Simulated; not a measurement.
# Fe2Ba2Te6Y2, r2SCAN: a self-consistent calculation at fixed positions

Program: an electronic-structure code (development build), plane waves with its own PAW datasets. The cell is a known structure type with other elements put in, at an estimated volume. It was generated, and needn't be a real material.

## Input

Lengths are in Å, energies in eV and positions fractional. Keys for the starting density, mixing and convergence are left out.

```yaml
crystal:
  lattice:
    - [4.349261, 0.0, 0.0]
    - [2.174631, -7.266557, 0.0]
    - [0.0, 0.0, -11.154309]
  atoms:
    - { symbol: Fe, position: [0.4673, 0.0654, 0.75] }
    - { symbol: Fe, position: [0.5327, 0.9346, 0.25] }
    - { symbol: Ba, position: [0.74997, 0.50006, 0.75] }
    - { symbol: Ba, position: [0.25003, 0.49994, 0.25] }
    - { symbol: Te, position: [0.3622, 0.2756, 0.94085] }
    - { symbol: Te, position: [0.6378, 0.7244, 0.44085] }
    - { symbol: Te, position: [0.6378, 0.7244, 0.05915] }
    - { symbol: Te, position: [0.3622, 0.2756, 0.55915] }
    - { symbol: "Y", position: [0.0, 0.0, 0.0] }
    - { symbol: "Y", position: [0.0, 0.0, 0.5] }
    - { symbol: Te, position: [0.07094, 0.85812, 0.75] }
    - { symbol: Te, position: [0.92906, 0.14188, 0.25] }
kpoints:
  mp_grid: { grid: [4, 3, 2], shift: [0.5, 0.0, 0.5] }
magnetization:
  spin_polarized: false
scf:
  occupations: { method: fermi_dirac }
  lower_state_search: "off"
hamiltonian:
  pseudopotentials: { kind: paw }
  xc: r2scan
basis:
  ecutwfc: 500
```

## Result

- Free energy: -70601.4845 eV per cell, -5883.4570 eV per atom (its zero depends on the PAW datasets)
- Energy extrapolated to zero smearing: -70601.2630 eV per cell
- Valence electrons: 170
- k-points at the start of the run: 6
- Spin: not polarised

Electrons near each atom are the smooth valence density's integral over a sphere (radii in Å: Fe 1.40, Ba 1.40, Te 1.40, Y 1.40). The spheres may overlap, only waves up to 11 Å⁻¹ are summed, and the values aren't ionic charges.

| Atom | Electrons |
|---|---|
| Fe 1 | 15.51 |
| Fe 2 | 15.51 |
| Ba 3 | 7.37 |
| Ba 4 | 7.37 |
| Te 5 | 14.27 |
| Te 6 | 14.27 |
| Te 7 | 14.27 |
| Te 8 | 14.27 |
| Y 9 | 8.85 |
| Y 10 | 8.85 |
| Te 11 | 14.31 |
| Te 12 | 14.31 |

Long-wave Fourier components of the smooth valence density, as its integral over the cell times exp(-iG·r), in electrons:

| h k l | d, Å | Re | Im |
|---|---|---|---|
| 0 1 0 | 7.267 | 39.1 | 0.00 |
| 0 1 1 | 6.088 | 10.0 | 0.00 |
| 0 1 -1 | 6.088 | -10.0 | 0.00 |
| 0 0 2 | 5.577 | -12.9 | 0.00 |
| 0 1 2 | 4.424 | -19.9 | 0.00 |
| 0 1 -2 | 4.424 | -19.9 | 0.00 |
| 1 0 0 | 4.167 | -21.3 | 0.00 |
| 1 1 0 | 4.167 | -21.3 | 0.00 |
| 1 0 1 | 3.903 | 17.9 | 0.00 |
| 1 0 -1 | 3.903 | -17.9 | 0.00 |
| 1 1 1 | 3.903 | -17.9 | 0.00 |
| 1 1 -1 | 3.903 | 17.9 | 0.00 |
| 0 2 0 | 3.633 | -7.28 | 0.00 |
| 0 2 1 | 3.455 | -7.50 | 0.00 |

This state isn't known to be the ground state.
